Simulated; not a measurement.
# TaSn, PBEsol: a self-consistent calculation at fixed positions

Program: an electronic-structure code (development build), plane waves with its own PAW datasets. The cell is a known structure type with other elements put in, at an estimated volume. It was generated, and needn't be a real material.

## Input

Lengths are in Å, energies in eV and positions fractional. Keys for the starting density, mixing and convergence are left out.

```yaml
crystal:
  lattice:
    - [0.0, 2.827298, 2.827298]
    - [2.827298, 0.0, 2.827298]
    - [2.827298, 2.827298, 0.0]
  atoms:
    - { symbol: Ta, position: [0.0, 0.0, 0.0] }
    - { symbol: Sn, position: [0.5, 0.5, 0.5] }
kpoints:
  mp_grid: { grid: [6, 6, 6], shift: [0.0, 0.0, 0.0] }
magnetization:
  spin_polarized: false
scf:
  occupations: { method: fermi_dirac }
  lower_state_search: "off"
hamiltonian:
  pseudopotentials: { kind: paw }
  xc: pbesol
basis:
  ecutwfc: 420
```

## Result

- Free energy: -15754.9542 eV per cell, -7877.4771 eV per atom (its zero depends on the PAW datasets)
- Energy extrapolated to zero smearing: -15754.9303 eV per cell
- Valence electrons: 27
- k-points at the start of the run: 16
- Spin: not polarised

Electrons near each atom are the smooth valence density's integral over a sphere (radii in Å: Ta 1.40, Sn 1.40). The spheres may overlap, only waves up to 11 Å⁻¹ are summed, and the values aren't ionic charges.

| Atom | Electrons |
|---|---|
| Ta 1 | 11.02 |
| Sn 2 | 12.59 |

Long-wave Fourier components of the smooth valence density, as its integral over the cell times exp(-iG·r), in electrons:

| h k l | d, Å | Re | Im |
|---|---|---|---|
| 0 0 1 | 3.265 | -1.64 | 0.00 |
| 0 1 0 | 3.265 | -1.64 | 0.00 |
| 1 0 0 | 3.265 | -1.64 | 0.00 |
| 1 1 1 | 3.265 | -1.64 | 0.00 |
| 0 1 1 | 2.827 | 13.7 | 0.00 |
| 1 0 1 | 2.827 | 13.7 | 0.00 |
| 1 1 0 | 2.827 | 13.7 | 0.00 |
| 0 1 -1 | 1.999 | 8.65 | 0.00 |
| 1 0 -1 | 1.999 | 8.65 | 0.00 |
| 1 1 2 | 1.999 | 8.65 | 0.00 |
| 1 2 1 | 1.999 | 8.65 | 0.00 |
| 1 -1 0 | 1.999 | 8.65 | 0.00 |
| 2 1 1 | 1.999 | 8.65 | 0.00 |
| 0 1 2 | 1.705 | -1.66 | 0.00 |

This state isn't known to be the ground state.
